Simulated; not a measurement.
# NiCoMn2, PBE: a self-consistent calculation at fixed positions

Program: an electronic-structure code (development build), plane waves with its own PAW datasets. The cell is a known structure type with other elements put in, at an estimated volume, with no exact symmetry. It was generated, and needn't be a real material.

## Input

Lengths are in Å, energies in eV and positions fractional. Keys for the starting density, mixing and convergence are left out.

```yaml
crystal:
  lattice:
    - [3.57785449, 0.08721823, -0.10246862]
    - [-0.15226143, 3.55811132, 0.03537001]
    - [-0.12009488, -0.06374427, 3.58155288]
  atoms:
    - { symbol: Ni, position: [0.007839832, 0.983928207, 0.981854843], spin: 1.32, spin_axis: [0.0, 0.0, 1.0] }
    - { symbol: Co, position: [0.021015492, 0.501696362, 0.496979358], spin: 1.97, spin_axis: [0.86603, 0.0, -0.5] }
    - { symbol: Mn, position: [0.496332003, 0.016233368, 0.525395286], spin: 2.96, spin_axis: [-0.86603, 0.0, -0.5] }
    - { symbol: Mn, position: [0.498719585, 0.482392735, 0.986355408], spin: 2.96, spin_axis: [0.0, 0.0, 1.0] }
kpoints:
  mp_grid: { grid: [5, 5, 5], shift: [0.5, 0.5, 0.5] }
magnetization:
  noncollinear: true
  spin_orbit: false
scf:
  occupations: { method: fermi_dirac }
hamiltonian:
  pseudopotentials: { kind: paw }
  xc: pbe
basis:
  ecutwfc: 420
```

## Result

The moments were held by a constraint that the input above leaves out: spin_locking {"lock_directions": true}.

- Free energy: -18763.5624 eV per cell, -4690.8906 eV per atom (its zero depends on the PAW datasets)
- Energy extrapolated to zero smearing: -18763.4954 eV per cell
- Valence electrons: 65
- k-points at the start of the run: 63
- Spin: spinor wavefunctions
- Total spin moment of the cell: about (-2.2, 0.0, 1.3) μB

Electrons near each atom are the smooth valence density's integral over a sphere (radii in Å: Ni 1.38, Co 1.39, Mn 1.40). The spheres may overlap, only waves up to 11 Å⁻¹ are summed, and the values aren't ionic charges. The spin moments are the program's own, under a smooth weight round each atom that overlaps its neighbours', so an atom can show some of a neighbour's spin and they needn't add up to the total.

| Atom | Electrons | Spin moment (x, y, z), μB |
|---|---|---|
| Ni 1 | 18.06 | -0.04, 0.00, 0.06 |
| Co 2 | 17.05 | -0.03, 0.00, 0.01 |
| Mn 3 | 14.90 | -2.09, 0.00, -1.18 |
| Mn 4 | 14.90 | -0.02, 0.00, 2.40 |

Long-wave Fourier components of the smooth valence density, as its integral over the cell times exp(-iG·r), in electrons:

| h k l | d, Å | Re | Im |
|---|---|---|---|
| 0 0 1 | 3.577 | 1.01 | 4.24 |
| 1 0 0 | 3.573 | 5.32 | -2.89 |
| 0 1 0 | 3.561 | 0.94 | -0.82 |
| 1 0 -1 | 2.611 | 0.82 | 2.18 |
| 1 -1 0 | 2.546 | 0.95 | -2.59 |
| 0 1 -1 | 2.533 | 5.37 | -1.26 |
| 0 1 1 | 2.514 | 5.57 | 3.31 |
| 1 1 0 | 2.498 | 1.04 | 4.08 |
| 1 0 1 | 2.452 | 0.97 | -0.03 |
| 1 -1 -1 | 2.114 | 35.7 | -3.50 |
| 1 1 -1 | 2.097 | 36.2 | -1.38 |
| 1 -1 1 | 2.037 | 35.3 | -1.76 |
| 1 1 1 | 2.002 | 34.2 | 0.29 |
| 0 0 2 | 1.788 | 30.5 | 1.52 |
